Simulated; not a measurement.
# Li2Mn4O8, a composed functional: a self-consistent calculation at fixed positions

Program: an electronic-structure code (development build), plane waves with its own PAW datasets. The cell is a known structure type with other elements put in, at an estimated volume. It was generated, and needn't be a real material.

## Input

Lengths are in Å, energies in eV and positions fractional. Keys for the starting density, mixing and convergence are left out.

```yaml
crystal:
  lattice:
    - [0.0, 4.11309794, 4.11309794]
    - [4.11309794, 0.0, 4.11309794]
    - [4.11309794, 4.11309794, 0.0]
  atoms:
    - { symbol: Li, position: [0.0, 0.0, 0.0] }
    - { symbol: Li, position: [0.25, 0.25, 0.25] }
    - { symbol: Mn, position: [0.625, 0.625, 0.625] }
    - { symbol: Mn, position: [0.125, 0.625, 0.625] }
    - { symbol: Mn, position: [0.625, 0.625, 0.125] }
    - { symbol: Mn, position: [0.625, 0.125, 0.625] }
    - { symbol: O, position: [0.39, 0.39, 0.39] }
    - { symbol: O, position: [0.42, 0.86, 0.86] }
    - { symbol: O, position: [0.39, 0.39, 0.83] }
    - { symbol: O, position: [0.86, 0.42, 0.86] }
    - { symbol: O, position: [0.83, 0.39, 0.39] }
    - { symbol: O, position: [0.86, 0.86, 0.86] }
    - { symbol: O, position: [0.39, 0.83, 0.39] }
    - { symbol: O, position: [0.86, 0.86, 0.42] }
kpoints:
  mp_grid: { grid: [4, 4, 4], shift: [0.0, 0.0, 0.0] }
magnetization:
  spin_polarized: false
scf:
  occupations: { method: fermi_dirac }
  lower_state_search: "off"
hamiltonian:
  pseudopotentials: { kind: paw }
  xc:
    exchange: { pbe: { weight: 1.0, kappa: 0.702, mu: 0.126 } }
    correlation: pbesol
basis:
  ecutwfc: 420
```

## Result

- Free energy: -20372.1943 eV per cell, -1455.1567 eV per atom (its zero depends on the PAW datasets)
- Energy extrapolated to zero smearing: -20371.7656 eV per cell
- Valence electrons: 114
- k-points at the start of the run: 8
- Spin: not polarised

Electrons near each atom are the smooth valence density's integral over a sphere (radii in Å: Li 1.40, Mn 1.40, O 0.95). The spheres may overlap, only waves up to 11 Å⁻¹ are summed, and the values aren't ionic charges.

| Atom | Electrons |
|---|---|
| Li 1 | 3.38 |
| Li 2 | 3.38 |
| Mn 3 | 15.65 |
| Mn 4 | 15.65 |
| Mn 5 | 15.65 |
| Mn 6 | 15.65 |
| O 7 | 5.68 |
| O 8 | 5.68 |
| O 9 | 5.68 |
| O 10 | 5.68 |
| O 11 | 5.68 |
| O 12 | 5.68 |
| O 13 | 5.68 |
| O 14 | 5.68 |

Long-wave Fourier components of the smooth valence density, as its integral over the cell times exp(-iG·r), in electrons:

| h k l | d, Å | Re | Im |
|---|---|---|---|
| 0 0 1 | 4.749 | -19.7 | 19.7 |
| 0 1 0 | 4.749 | -19.7 | 19.7 |
| 1 0 0 | 4.749 | -19.7 | 19.7 |
| 1 1 1 | 4.749 | -19.7 | -19.7 |
| 0 1 -1 | 2.908 | 4.89 | 0.00 |
| 1 0 -1 | 2.908 | 4.89 | 0.00 |
| 1 1 2 | 2.908 | 4.89 | 0.00 |
| 1 2 1 | 2.908 | 4.89 | 0.00 |
| 1 -1 0 | 2.908 | 4.89 | 0.00 |
| 2 1 1 | 2.908 | 4.89 | 0.00 |
| 0 1 2 | 2.480 | 13.4 | 13.4 |
| 0 2 1 | 2.480 | 13.4 | 13.4 |
| 1 0 2 | 2.480 | 13.4 | 13.4 |
| 1 1 -1 | 2.480 | 13.4 | -13.4 |

This state isn't known to be the ground state.
